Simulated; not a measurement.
# B2Er, r2SCAN: a self-consistent calculation at fixed positions

Program: an electronic-structure code (development build), plane waves with its own PAW datasets. The cell is a known structure type with other elements put in, then strained and with its atoms displaced. It was generated, and needn't be a real material.

## Input

Lengths are in Å, energies in eV and positions fractional. Keys for the starting density, mixing and convergence are left out.

```yaml
crystal:
  lattice:
    - [3.303466, 0.00169, 0.002693]
    - [-1.65027, 2.85808, -0.001997]
    - [0.00313, -0.000872, 3.838836]
  atoms:
    - { symbol: B, position: [0.359228, 0.683391, 0.49589] }
    - { symbol: B, position: [0.66191, 0.356109, 0.474968] }
    - { symbol: Er, position: [0.959658, 0.902777, 0.050225] }
kpoints:
  mp_grid: { grid: [6, 6, 5], shift: [0.0, 0.0, 0.5] }
magnetization:
  spin_polarized: false
scf:
  occupations: { method: fermi_dirac, width: 0.0215 }
  lower_state_search: standard
hamiltonian:
  pseudopotentials: { kind: paw }
  xc: r2scan
basis:
  ecutwfc: 500
```

## Result

- Free energy: -12410.4015 eV per cell, -4136.8005 eV per atom (its zero depends on the PAW datasets)
- Energy extrapolated to zero smearing: -12410.3860 eV per cell
- Valence electrons: 28
- k-points at the start of the run: 92
- Spin: not polarised

Electrons near each atom are the smooth valence density's integral over a sphere (radii in Å: B 1.15, Er 1.40). The spheres may overlap, only waves up to 11 Å⁻¹ are summed, and the values aren't ionic charges.

| Atom | Electrons |
|---|---|
| B 1 | 2.97 |
| B 2 | 3.02 |
| Er 3 | 20.30 |

Long-wave Fourier components of the smooth valence density, as its integral over the cell times exp(-iG·r), in electrons:

| h k l | d, Å | Re | Im |
|---|---|---|---|
| 0 0 1 | 3.839 | 12.1 | -5.59 |
| 1 0 0 | 2.862 | 12.1 | 3.65 |
| 1 -1 0 | 2.859 | 12.1 | -5.00 |
| 0 1 0 | 2.859 | 10.2 | 8.28 |
| 1 0 1 | 2.296 | 12.8 | -0.70 |
| 1 -1 1 | 2.295 | 9.69 | -7.19 |
| 0 1 -1 | 2.293 | 7.97 | 9.13 |
| 1 0 -1 | 2.293 | 10.7 | 6.14 |
| 0 1 1 | 2.292 | 12.0 | 3.42 |
| 1 -1 -1 | 2.291 | 12.5 | -0.52 |
| 0 0 2 | 1.919 | 8.45 | -5.49 |
| 2 -1 0 | 1.652 | 8.00 | -0.81 |
| 1 1 0 | 1.652 | 5.33 | 5.89 |
| 1 -2 0 | 1.650 | 4.58 | -6.40 |

This state isn't known to be the ground state.
